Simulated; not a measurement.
# Sr3Sb3Na3, a composed functional: a self-consistent calculation at fixed positions

Program: an electronic-structure code (development build), plane waves with its own PAW datasets. The cell is a known structure type with other elements put in, at an estimated volume. It was generated, and needn't be a real material.

## Input

Lengths are in Å, energies in eV and positions fractional. Keys for the starting density, mixing and convergence are left out.

```yaml
crystal:
  lattice:
    - [4.004676, 6.936299, 0.0]
    - [-4.004676, 6.936299, 0.0]
    - [0.0, 0.0, 4.690622]
  atoms:
    - { symbol: Sr, position: [0.58365, 0.41635, 0.5] }
    - { symbol: Sr, position: [0.41635, 0.0, 0.5] }
    - { symbol: Sr, position: [0.0, 0.58365, 0.5] }
    - { symbol: Sb, position: [0.0, 0.0, 0.5] }
    - { symbol: Sb, position: [0.33333, 0.33334, 0.0] }
    - { symbol: Sb, position: [0.66667, 0.66666, 0.0] }
    - { symbol: Na, position: [0.24098, 0.75902, 0.0] }
    - { symbol: Na, position: [0.75902, 0.0, 0.0] }
    - { symbol: Na, position: [0.0, 0.24098, 0.0] }
kpoints:
  mp_grid: { grid: [2, 2, 2], shift: [0, 0, 0] }
magnetization:
  spin_polarized: false
scf:
  occupations: { method: fermi_dirac, width: 0.0728 }
hamiltonian:
  pseudopotentials: { kind: paw }
  xc: { preset: r2scan0, exx: 0.272 }
basis:
  ecutwfc: 500
```

## Result

The hybrid ran on the mesh above. Its free energy and density were then corrected to a 3×3×4 mesh, by adding the change that an r2SCAN run showed between the two meshes.

- Free energy: -34636.2526 eV per cell, -3848.4725 eV per atom (its zero depends on the PAW datasets)
- Valence electrons: 102
- k-points at the start of the run: 4
- Spin: not polarised

Electrons near each atom are the smooth valence density's integral over a sphere (radii in Å: Sr 1.40, Sb 1.40, Na 1.40). The spheres may overlap, only waves up to 11 Å⁻¹ are summed, and the values aren't ionic charges.

| Atom | Electrons |
|---|---|
| Sr 1 | 8.01 |
| Sr 2 | 8.01 |
| Sr 3 | 8.01 |
| Sb 4 | 13.29 |
| Sb 5 | 13.29 |
| Sb 6 | 13.29 |
| Na 7 | 8.38 |
| Na 8 | 8.38 |
| Na 9 | 8.38 |

Long-wave Fourier components of the smooth valence density, as its integral over the cell times exp(-iG·r), in electrons:

| h k l | d, Å | Re | Im |
|---|---|---|---|
| 0 1 0 | 6.936 | 3.20 | 0.00 |
| 1 0 0 | 6.936 | 3.20 | 0.00 |
| 1 1 0 | 6.936 | 3.20 | 0.00 |
| 0 0 1 | 4.691 | 14.7 | 0.00 |
| 1 -1 0 | 4.005 | 19.3 | 2.44 |
| 1 2 0 | 4.005 | 19.3 | 2.44 |
| 2 1 0 | 4.005 | 19.3 | -2.44 |
| 0 1 1 | 3.886 | -9.26 | 0.00 |
| 0 1 -1 | 3.886 | -9.26 | 0.00 |
| 1 0 1 | 3.886 | -9.26 | 0.00 |
| 1 0 -1 | 3.886 | -9.26 | 0.00 |
| 1 1 1 | 3.886 | -9.26 | 0.00 |
| 1 1 -1 | 3.886 | -9.26 | 0.00 |
| 0 2 0 | 3.468 | 3.77 | 0.00 |

This state isn't known to be the ground state.
